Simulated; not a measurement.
# Rb3C6S6, PBE: a self-consistent calculation at fixed positions

Program: an electronic-structure code (development build), plane waves with its own PAW datasets. The cell is a known structure type with other elements put in, then strained and with its atoms displaced. It was generated, and needn't be a real material.

## Input

Lengths are in Å, energies in eV and positions fractional. Keys for the starting density, mixing and convergence are left out.

```yaml
crystal:
  lattice:
    - [9.406657, 0.01285, 0.038486]
    - [-4.692195, 8.265317, 0.001502]
    - [0.016991, 0.010575, 4.1657]
  atoms:
    - { symbol: Rb, position: [0.502911, 0.494869, 0.497628] }
    - { symbol: Rb, position: [0.991681, 0.492329, 0.500457] }
    - { symbol: Rb, position: [0.491722, 0.997069, 0.507009] }
    - { symbol: C, position: [0.910483, 0.815456, 0.02056] }
    - { symbol: C, position: [0.089206, 0.904265, 0.998699] }
    - { symbol: C, position: [0.175779, 0.079055, 0.995243] }
    - { symbol: C, position: [0.088036, 0.166764, 0.010353] }
    - { symbol: C, position: [0.902508, 0.081689, 0.001782] }
    - { symbol: C, position: [0.834988, 0.915806, 0.996291] }
    - { symbol: S, position: [0.793674, 0.589084, 0.005065] }
    - { symbol: S, position: [0.20597, 0.799355, 0.009374] }
    - { symbol: S, position: [0.402058, 0.196256, 0.989743] }
    - { symbol: S, position: [0.205685, 0.404369, 0.996015] }
    - { symbol: S, position: [0.803314, 0.207309, 0.9848] }
    - { symbol: S, position: [0.597847, 0.791967, 0.012941] }
kpoints:
  mp_grid: { grid: [3, 2, 4], shift: [0.5, 0.0, 0.0] }
magnetization:
  spin_polarized: false
scf:
  occupations: { method: fermi_dirac }
  lower_state_search: "off"
hamiltonian:
  pseudopotentials: { kind: paw }
  xc: pbe
basis:
  ecutwfc: 420
```

## Result

- Free energy: -16720.4884 eV per cell, -1114.6992 eV per atom (its zero depends on the PAW datasets)
- Energy extrapolated to zero smearing: -16720.3488 eV per cell
- Valence electrons: 87
- k-points at the start of the run: 14
- Spin: not polarised

Electrons near each atom are the smooth valence density's integral over a sphere (radii in Å: Rb 1.40, C 1.06, S 1.32). The spheres may overlap, only waves up to 11 Å⁻¹ are summed, and the values aren't ionic charges.

| Atom | Electrons |
|---|---|
| Rb 1 | 7.51 |
| Rb 2 | 7.51 |
| Rb 3 | 7.51 |
| C 4 | 4.29 |
| C 5 | 4.36 |
| C 6 | 4.37 |
| C 7 | 4.16 |
| C 8 | 4.35 |
| C 9 | 4.39 |
| S 10 | 5.32 |
| S 11 | 5.39 |
| S 12 | 5.34 |
| S 13 | 5.21 |
| S 14 | 5.34 |
| S 15 | 5.24 |

Long-wave Fourier components of the smooth valence density, as its integral over the cell times exp(-iG·r), in electrons:

| h k l | d, Å | Re | Im |
|---|---|---|---|
| 0 1 0 | 8.272 | 5.33 | -0.05 |
| 1 0 0 | 8.186 | 5.37 | 0.12 |
| 1 -1 0 | 8.168 | 5.31 | -1.46 |
| 1 1 0 | 4.763 | -5.74 | -1.43 |
| 1 -2 0 | 4.752 | -6.35 | -0.62 |
| 2 -1 0 | 4.703 | -6.69 | 0.71 |
| 0 0 1 | 4.166 | 23.6 | -0.19 |
| 0 2 0 | 4.136 | 9.74 | 0.99 |
| 2 0 0 | 4.093 | 8.68 | 1.66 |
| 2 -2 0 | 4.084 | 9.00 | 0.11 |
| 0 1 1 | 3.728 | 16.5 | 0.92 |
| 1 0 1 | 3.727 | 15.4 | -0.56 |
| 1 -1 1 | 3.718 | 15.1 | -0.93 |
| 0 1 -1 | 3.713 | 14.0 | 0.43 |

This state isn't known to be the ground state.
